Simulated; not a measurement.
# CdCl2, a composed functional: a self-consistent calculation at fixed positions

Program: an electronic-structure code (development build), plane waves with its own PAW datasets. The cell is a known structure type with other elements put in, at an estimated volume. It was generated, and needn't be a real material.

## Input

Lengths are in Å, energies in eV and positions fractional. Keys for the starting density, mixing and convergence are left out.

```yaml
crystal:
  lattice:
    - [1.885307, 3.265446, 0.0]
    - [-1.885307, 3.265446, 0.0]
    - [0.0, -2.176961, 5.940701]
  atoms:
    - { symbol: Cd, position: [0.0, 0.0, 0.0] }
    - { symbol: Cl, position: [0.25, 0.25, 0.75] }
    - { symbol: Cl, position: [0.75, 0.75, 0.25] }
kpoints:
  mp_grid: { grid: [6, 6, 3], shift: [0.0, 0.0, 0.5] }
magnetization:
  spin_polarized: false
scf:
  occupations: { method: fermi_dirac }
  lower_state_search: "off"
hamiltonian:
  pseudopotentials: { kind: paw }
  xc: { exchange: { rpbe: 0.39, pbe: 0.61 }, correlation: lyp }
basis:
  ecutwfc: 420
```

## Result

- Free energy: -10422.1511 eV per cell, -3474.0504 eV per atom (its zero depends on the PAW datasets)
- Energy extrapolated to zero smearing: -10422.1511 eV per cell
- Valence electrons: 34
- k-points at the start of the run: 34
- Spin: not polarised

Electrons near each atom are the smooth valence density's integral over a sphere (radii in Å: Cd 1.40, Cl 1.28). The spheres may overlap, only waves up to 11 Å⁻¹ are summed, and the values aren't ionic charges.

| Atom | Electrons |
|---|---|
| Cd 1 | 18.62 |
| Cl 2 | 6.22 |
| Cl 3 | 6.22 |

Long-wave Fourier components of the smooth valence density, as its integral over the cell times exp(-iG·r), in electrons:

| h k l | d, Å | Re | Im |
|---|---|---|---|
| 0 0 1 | 5.941 | 17.6 | 0.00 |
| 0 1 0 | 3.212 | 14.0 | 0.00 |
| 1 1 -1 | 3.212 | 14.0 | 0.00 |
| 1 0 0 | 3.212 | 14.0 | 0.00 |
| 0 1 -1 | 3.066 | 6.36 | 0.00 |
| 1 1 0 | 3.066 | 6.36 | 0.00 |
| 1 0 -1 | 3.066 | 6.36 | 0.00 |
| 0 0 2 | 2.970 | 6.46 | 0.00 |
| 0 1 1 | 2.634 | 18.0 | 0.00 |
| 1 1 -2 | 2.634 | 18.0 | 0.00 |
| 1 0 1 | 2.634 | 18.0 | 0.00 |
| 0 1 -2 | 2.408 | 11.2 | 0.00 |
| 1 1 1 | 2.408 | 11.2 | 0.00 |
| 1 0 -2 | 2.408 | 11.2 | 0.00 |

This state isn't known to be the ground state.
